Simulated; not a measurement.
# Cl8K2Ti3, a composed functional: a self-consistent calculation at fixed positions

Program: an electronic-structure code (development build), plane waves with its own PAW datasets. The cell is a known structure type with other elements put in, at an estimated volume. It was generated, and needn't be a real material.

## Input

Lengths are in Å, energies in eV and positions fractional. Keys for the starting density, mixing and convergence are left out.

```yaml
crystal:
  lattice:
    - [7.25861, 0.0, 0.0]
    - [-3.629305, 6.286147, 0.0]
    - [-3.629305, 2.095382, 7.029493]
  atoms:
    - { symbol: Cl, position: [0.4185, 0.5815, 0.2555] }
    - { symbol: Cl, position: [0.0923, 0.9077, 0.7723] }
    - { symbol: Cl, position: [0.0923, 0.4123, 0.7723] }
    - { symbol: Cl, position: [0.5877, 0.9077, 0.7723] }
    - { symbol: K, position: [0.1581, 0.8419, 0.4743] }
    - { symbol: K, position: [0.8301, 0.1699, 0.4902] }
    - { symbol: Cl, position: [0.6032, 0.3968, 0.8095] }
    - { symbol: Cl, position: [0.9007, 0.5941, 0.2073] }
    - { symbol: Cl, position: [0.4059, 0.0993, 0.2073] }
    - { symbol: Cl, position: [0.9007, 0.0993, 0.2073] }
    - { symbol: Ti, position: [0.4762, 0.9524, 0.0] }
    - { symbol: Ti, position: [0.0476, 0.5238, 0.0] }
    - { symbol: Ti, position: [0.4762, 0.5238, 0.0] }
kpoints:
  mp_grid: { grid: [3, 3, 3], shift: [0.0, 0.0, 0.5] }
magnetization:
  spin_polarized: false
scf:
  occupations: { method: fermi_dirac, width: 0.0694 }
  lower_state_search: "off"
hamiltonian:
  pseudopotentials: { kind: paw }
  xc:
    exchange: { pbe: { weight: 1.0, kappa: 0.974, mu: 0.2304 } }
    correlation: pbesol
basis:
  ecutwfc: 420
```

## Result

- Free energy: -19323.8561 eV per cell, -1486.4505 eV per atom (its zero depends on the PAW datasets)
- Energy extrapolated to zero smearing: -19323.8275 eV per cell
- Valence electrons: 110
- k-points at the start of the run: 10
- Spin: not polarised

Electrons near each atom are the smooth valence density's integral over a sphere (radii in Å: Cl 1.28, K 1.40, Ti 1.40). The spheres may overlap, only waves up to 11 Å⁻¹ are summed, and the values aren't ionic charges.

| Atom | Electrons |
|---|---|
| Cl 1 | 6.25 |
| Cl 2 | 6.27 |
| Cl 3 | 6.27 |
| Cl 4 | 6.27 |
| K 5 | 7.93 |
| K 6 | 7.92 |
| Cl 7 | 6.21 |
| Cl 8 | 6.26 |
| Cl 9 | 6.26 |
| Cl 10 | 6.26 |
| Ti 11 | 10.66 |
| Ti 12 | 10.66 |
| Ti 13 | 10.66 |

Long-wave Fourier components of the smooth valence density, as its integral over the cell times exp(-iG·r), in electrons:

| h k l | d, Å | Re | Im |
|---|---|---|---|
| 0 0 1 | 7.029 | 26.2 | -1.70 |
| 1 0 0 | 6.024 | -3.10 | -4.94 |
| 0 1 0 | 6.024 | -3.10 | 4.94 |
| 1 -1 -1 | 6.024 | -3.10 | 4.94 |
| 0 1 1 | 5.399 | -17.1 | 4.57 |
| 1 0 -1 | 5.399 | -17.1 | -4.57 |
| 1 -1 0 | 5.399 | -17.1 | 4.58 |
| 1 0 1 | 4.040 | -15.0 | -4.04 |
| 0 1 -1 | 4.040 | -15.0 | 4.04 |
| 1 -1 -2 | 4.040 | -15.0 | 4.05 |
| 1 1 0 | 3.629 | 5.40 | 0.00 |
| 2 -1 -1 | 3.629 | 5.40 | -0.01 |
| 1 -2 -1 | 3.629 | 5.40 | -0.01 |
| 0 0 2 | 3.515 | 4.73 | 2.71 |

This state isn't known to be the ground state.
